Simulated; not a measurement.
# Be2, a composed functional: a self-consistent calculation at fixed positions

Program: an electronic-structure code (development build), plane waves with its own PAW datasets. The cell matches entry 9012009 of the Crystallography Open Database, at 1.015 times its volume per atom.

## Input

Lengths are in Å, energies in eV and positions fractional. Keys for the starting density, mixing and convergence are left out.

```yaml
crystal:
  lattice:
    - [2.29739997, 0.0, 0.0]
    - [-1.14869998, 1.98960586, 0.0]
    - [0.0, 0.0, 3.60248959]
  atoms:
    - { symbol: Be, position: [0.33333, 0.66667, 0.25] }
    - { symbol: Be, position: [0.66666, 0.33333, 0.75] }
kpoints:
  mp_grid: { grid: [9, 9, 5], shift: [0.0, 0.0, 0.0] }
magnetization:
  spin_polarized: false
scf:
  occupations: { method: fermi_dirac }
  lower_state_search: "off"
hamiltonian:
  pseudopotentials: { kind: paw }
  xc: { exchange: { rpbe: 0.72, rpw86: 0.28 }, correlation: pbe }
basis:
  ecutwfc: 420
```

## Result

- Free energy: -187.9537 eV per cell, -93.9769 eV per atom (its zero depends on the PAW datasets)
- Energy extrapolated to zero smearing: -187.9516 eV per cell
- Valence electrons: 4
- k-points at the start of the run: 36
- Spin: not polarised

Electrons near each atom are the smooth valence density's integral over a sphere (radii in Å: Be 1.31). The spheres may overlap, only waves up to 11 Å⁻¹ are summed, and the values aren't ionic charges.

| Atom | Electrons |
|---|---|
| Be 1 | 2.30 |
| Be 2 | 2.30 |

Long-wave Fourier components of the smooth valence density, as its integral over the cell times exp(-iG·r), in electrons:

| h k l | d, Å | Re | Im |
|---|---|---|---|
| 0 1 0 | 1.990 | -0.08 | 0.00 |
| 1 0 0 | 1.990 | -0.08 | 0.00 |
| 1 -1 0 | 1.990 | -0.08 | 0.00 |
| 0 0 2 | 1.801 | 0.07 | 0.00 |
| 0 1 1 | 1.742 | -0.09 | 0.00 |
| 0 1 -1 | 1.742 | 0.09 | 0.00 |
| 1 0 1 | 1.742 | 0.09 | 0.00 |
| 1 0 -1 | 1.742 | -0.09 | 0.00 |
| 1 -1 1 | 1.742 | -0.09 | 0.00 |
| 1 -1 -1 | 1.742 | 0.09 | 0.00 |
| 0 1 2 | 1.335 | -0.04 | 0.00 |
| 0 1 -2 | 1.335 | -0.04 | 0.00 |
| 1 0 2 | 1.335 | -0.04 | 0.00 |
| 1 0 -2 | 1.335 | -0.04 | 0.00 |

This state isn't known to be the ground state.
